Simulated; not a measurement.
# Au2Br6Cs2Cl, revPBE: a self-consistent calculation at fixed positions

Program: an electronic-structure code (development build), plane waves with its own PAW datasets. The cell is a crystal's, with a point defect. It was generated, and needn't be a real material.

## Input

Lengths are in Å, energies in eV and positions fractional. Keys for the starting density, mixing and convergence are left out.

```yaml
crystal:
  lattice:
    - [-0.066041, 8.026792, -0.08719]
    - [7.968679, -0.066041, -0.100515]
    - [4.024561, 4.043909, -5.993842]
  atoms:
    - { symbol: Au, position: [0.995969, 0.005968, 0.995817] }
    - { symbol: Au, position: [0.481586, 0.477688, 0.006287] }
    - { symbol: Br, position: [0.234763, 0.26074, 0.957703] }
    - { symbol: Br, position: [0.250315, 0.778642, 0.993027] }
    - { symbol: Br, position: [0.767041, 0.76826, 0.978677] }
    - { symbol: Br, position: [0.77742, 0.238835, 0.001784] }
    - { symbol: Br, position: [0.707431, 0.674172, 0.583777] }
    - { symbol: Br, position: [0.334522, 0.306579, 0.423267] }
    - { symbol: Cs, position: [0.733346, 0.220952, 0.5234] }
    - { symbol: Cs, position: [0.272565, 0.766213, 0.485638] }
    - { symbol: Cl, position: [0.2644, 0.271751, 0.680548] }
kpoints:
  mp_grid: { grid: [3, 3, 3], shift: [0.0, 0.0, 0.5] }
magnetization:
  spin_polarized: false
scf:
  occupations: { method: fermi_dirac }
  lower_state_search: "off"
hamiltonian:
  pseudopotentials: { kind: paw }
  xc: revpbe
basis:
  ecutwfc: 420
```

## Result

- Free energy: -55482.5702 eV per cell, -5043.8700 eV per atom (its zero depends on the PAW datasets)
- Energy extrapolated to zero smearing: -55482.5175 eV per cell
- Valence electrons: 105
- k-points at the start of the run: 14
- Spin: not polarised

Electrons near each atom are the smooth valence density's integral over a sphere (radii in Å: Au 1.40, Br 1.40, Cs 1.40, Cl 1.28). The spheres may overlap, only waves up to 11 Å⁻¹ are summed, and the values aren't ionic charges.

| Atom | Electrons |
|---|---|
| Au 1 | 17.95 |
| Au 2 | 17.73 |
| Br 3 | 6.36 |
| Br 4 | 6.04 |
| Br 5 | 6.04 |
| Br 6 | 6.08 |
| Br 7 | 6.09 |
| Br 8 | 7.00 |
| Cs 9 | 6.69 |
| Cs 10 | 6.69 |
| Cl 11 | 7.29 |

Long-wave Fourier components of the smooth valence density, as its integral over the cell times exp(-iG·r), in electrons:

| h k l | d, Å | Re | Im |
|---|---|---|---|
| 1 0 1 | 6.703 | 7.73 | 1.99 |
| 0 1 1 | 6.680 | 6.61 | -0.17 |
| 1 0 0 | 6.568 | -4.45 | -6.67 |
| 0 1 0 | 6.525 | -1.71 | -8.93 |
| 0 0 1 | 5.897 | 30.5 | 8.05 |
| 1 -1 0 | 5.702 | 36.6 | 0.80 |
| 1 1 1 | 5.606 | 31.6 | -5.08 |
| 1 1 2 | 4.132 | 34.2 | 3.14 |
| 1 -1 -1 | 4.104 | 28.9 | -3.22 |
| 1 -1 1 | 4.094 | 28.2 | 7.95 |
| 2 0 1 | 4.012 | 29.9 | -3.74 |
| 1 1 0 | 3.998 | 26.6 | 4.67 |
| 0 2 1 | 3.983 | 29.0 | 0.12 |
| 1 0 2 | 3.562 | 4.68 | 3.43 |

This state isn't known to be the ground state.
